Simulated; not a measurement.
# Se8La3Cu4, a composed functional: a self-consistent calculation at fixed positions

Program: an electronic-structure code (development build), plane waves with its own PAW datasets. The cell is a crystal's, with a point defect. It was generated, and needn't be a real material.

## Input

Lengths are in Å, energies in eV and positions fractional. Keys for the starting density, mixing and convergence are left out.

```yaml
crystal:
  lattice:
    - [6.689269, 0.038261, 0.061895]
    - [0.042571, 7.325662, 0.056816]
    - [-0.867285, 0.048192, 7.051932]
  atoms:
    - { symbol: Se, position: [0.585558, 0.279208, 0.014982] }
    - { symbol: Se, position: [0.405893, 0.756076, 0.500302] }
    - { symbol: Se, position: [0.398822, 0.705446, 0.968747] }
    - { symbol: Se, position: [0.569116, 0.239416, 0.508471] }
    - { symbol: La, position: [0.306661, 0.049832, 0.193228] }
    - { symbol: La, position: [0.681459, 0.568718, 0.318459] }
    - { symbol: La, position: [0.691783, 0.940253, 0.799694] }
    - { symbol: Se, position: [0.098279, 0.37519, 0.283178] }
    - { symbol: Se, position: [0.895873, 0.876106, 0.229059] }
    - { symbol: Se, position: [0.925446, 0.621359, 0.732107] }
    - { symbol: Se, position: [0.098645, 0.123047, 0.77733] }
    - { symbol: Cu, position: [0.060202, 0.68108, 0.056047] }
    - { symbol: Cu, position: [0.90285, 0.113309, 0.430465] }
    - { symbol: Cu, position: [0.925049, 0.338679, 0.942793] }
    - { symbol: Cu, position: [0.065171, 0.831628, 0.568046] }
kpoints:
  mp_grid: { grid: [3, 3, 3], shift: [0.0, 0.5, 0.0] }
magnetization:
  spin_polarized: false
scf:
  occupations: { method: fermi_dirac, width: 0.0436 }
  lower_state_search: "off"
hamiltonian:
  pseudopotentials: { kind: paw }
  xc: { exchange: rpbe, correlation: pbe }
basis:
  ecutwfc: 420
```

## Result

- Free energy: -89114.7144 eV per cell, -5940.9810 eV per atom (its zero depends on the PAW datasets)
- Energy extrapolated to zero smearing: -89114.6727 eV per cell
- Valence electrons: 237
- k-points at the start of the run: 14
- Spin: not polarised

Electrons near each atom are the smooth valence density's integral over a sphere (radii in Å: Se 1.40, La 1.40, Cu 1.40). The spheres may overlap, only waves up to 11 Å⁻¹ are summed, and the values aren't ionic charges.

| Atom | Electrons |
|---|---|
| Se 1 | 15.03 |
| Se 2 | 15.15 |
| Se 3 | 15.04 |
| Se 4 | 15.05 |
| La 5 | 8.24 |
| La 6 | 8.29 |
| La 7 | 8.23 |
| Se 8 | 15.03 |
| Se 9 | 15.36 |
| Se 10 | 15.24 |
| Se 11 | 15.06 |
| Cu 12 | 18.69 |
| Cu 13 | 18.62 |
| Cu 14 | 18.52 |
| Cu 15 | 18.75 |

Long-wave Fourier components of the smooth valence density, as its integral over the cell times exp(-iG·r), in electrons:

| h k l | d, Å | Re | Im |
|---|---|---|---|
| 0 1 0 | 7.325 | 8.74 | 8.75 |
| 0 0 1 | 7.059 | 2.52 | -5.43 |
| 1 0 0 | 6.646 | 52.3 | 7.69 |
| 1 0 -1 | 5.137 | 3.47 | -5.76 |
| 0 1 1 | 5.122 | -34.2 | -1.14 |
| 0 1 -1 | 5.045 | -23.4 | -6.10 |
| 1 1 0 | 4.955 | 28.6 | 5.87 |
| 1 -1 0 | 4.890 | -19.6 | -7.84 |
| 1 0 1 | 4.587 | 2.42 | -0.01 |
| 1 -1 -1 | 4.208 | -31.0 | 7.55 |
| 1 1 -1 | 4.204 | -32.7 | -4.83 |
| 1 1 1 | 3.921 | -5.72 | -4.64 |
| 1 -1 1 | 3.855 | -11.3 | -9.64 |
| 0 2 0 | 3.662 | -56.4 | -6.27 |

This state isn't known to be the ground state.
